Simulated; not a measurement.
# Mg2Ti2O6, PBE: a self-consistent calculation at fixed positions

Program: an electronic-structure code (development build), plane waves with its own PAW datasets. The cell is disordered. It was generated, and needn't be a real material.

## Input

Lengths are in Å, energies in eV and positions fractional. Keys for the starting density, mixing and convergence are left out.

```yaml
crystal:
  lattice:
    - [4.923507, -0.509836, -0.322479]
    - [1.127325, 4.673742, -0.058937]
    - [-0.077045, -0.889652, 4.978135]
  atoms:
    - { symbol: Mg, position: [0.614323, 0.547207, 0.503052] }
    - { symbol: Mg, position: [0.253517, 0.309481, 0.744461] }
    - { symbol: Ti, position: [0.870154, 0.749147, 0.000901] }
    - { symbol: Ti, position: [0.347051, 0.050625, 0.204947] }
    - { symbol: O, position: [0.476488, 0.559313, 0.079691] }
    - { symbol: O, position: [0.903985, 0.219445, 0.95529] }
    - { symbol: O, position: [0.147208, 0.872592, 0.591579] }
    - { symbol: O, position: [0.20788, 0.613828, 0.307695] }
    - { symbol: O, position: [0.773683, 0.942781, 0.452531] }
    - { symbol: O, position: [0.886481, 0.187345, 0.288485] }
kpoints:
  mp_grid: { grid: [4, 4, 4], shift: [0.0, 0.5, 0.5] }
magnetization:
  spin_polarized: false
scf:
  occupations: { method: cold, width: 0.0654 }
  lower_state_search: "off"
hamiltonian:
  pseudopotentials: { kind: paw }
  xc: pbe
basis:
  ecutwfc: 420
```

## Result

- Free energy: -12240.0986 eV per cell, -1224.0099 eV per atom (its zero depends on the PAW datasets)
- Energy extrapolated to zero smearing: -12240.0981 eV per cell
- Valence electrons: 80
- k-points at the start of the run: 32
- Spin: not polarised

Electrons near each atom are the smooth valence density's integral over a sphere (radii in Å: Mg 1.40, Ti 1.40, O 0.95). The spheres may overlap, only waves up to 11 Å⁻¹ are summed, and the values aren't ionic charges.

| Atom | Electrons |
|---|---|
| Mg 1 | 9.14 |
| Mg 2 | 9.10 |
| Ti 3 | 10.66 |
| Ti 4 | 10.62 |
| O 5 | 5.57 |
| O 6 | 5.49 |
| O 7 | 5.46 |
| O 8 | 5.51 |
| O 9 | 5.49 |
| O 10 | 5.51 |

Long-wave Fourier components of the smooth valence density, as the integral over the cell of the density times exp(-iG·r), in electrons:

| h k l | d, Å | Re | Im |
|---|---|---|---|
| 0 0 1 | 4.965 | 0.59 | -10.5 |
| 1 0 0 | 4.912 | 2.99 | -2.08 |
| 0 1 0 | 4.687 | 0.68 | 2.13 |
| 0 1 -1 | 3.764 | -4.08 | 3.96 |
| 1 1 0 | 3.624 | 2.78 | -1.09 |
| 1 0 -1 | 3.559 | 2.97 | -3.31 |
| 1 0 1 | 3.429 | 7.39 | 5.05 |
| 1 -1 0 | 3.198 | 15.2 | -0.15 |
| 1 1 -1 | 3.192 | -5.06 | 6.08 |
| 0 1 1 | 3.137 | 4.09 | -7.30 |
| 1 -1 1 | 2.818 | 0.16 | 9.67 |
| 1 1 1 | 2.719 | -10.1 | -3.46 |
| 1 -1 -1 | 2.575 | -1.10 | -9.10 |
| 0 0 2 | 2.483 | 4.79 | -2.23 |

This state isn't known to be the ground state.
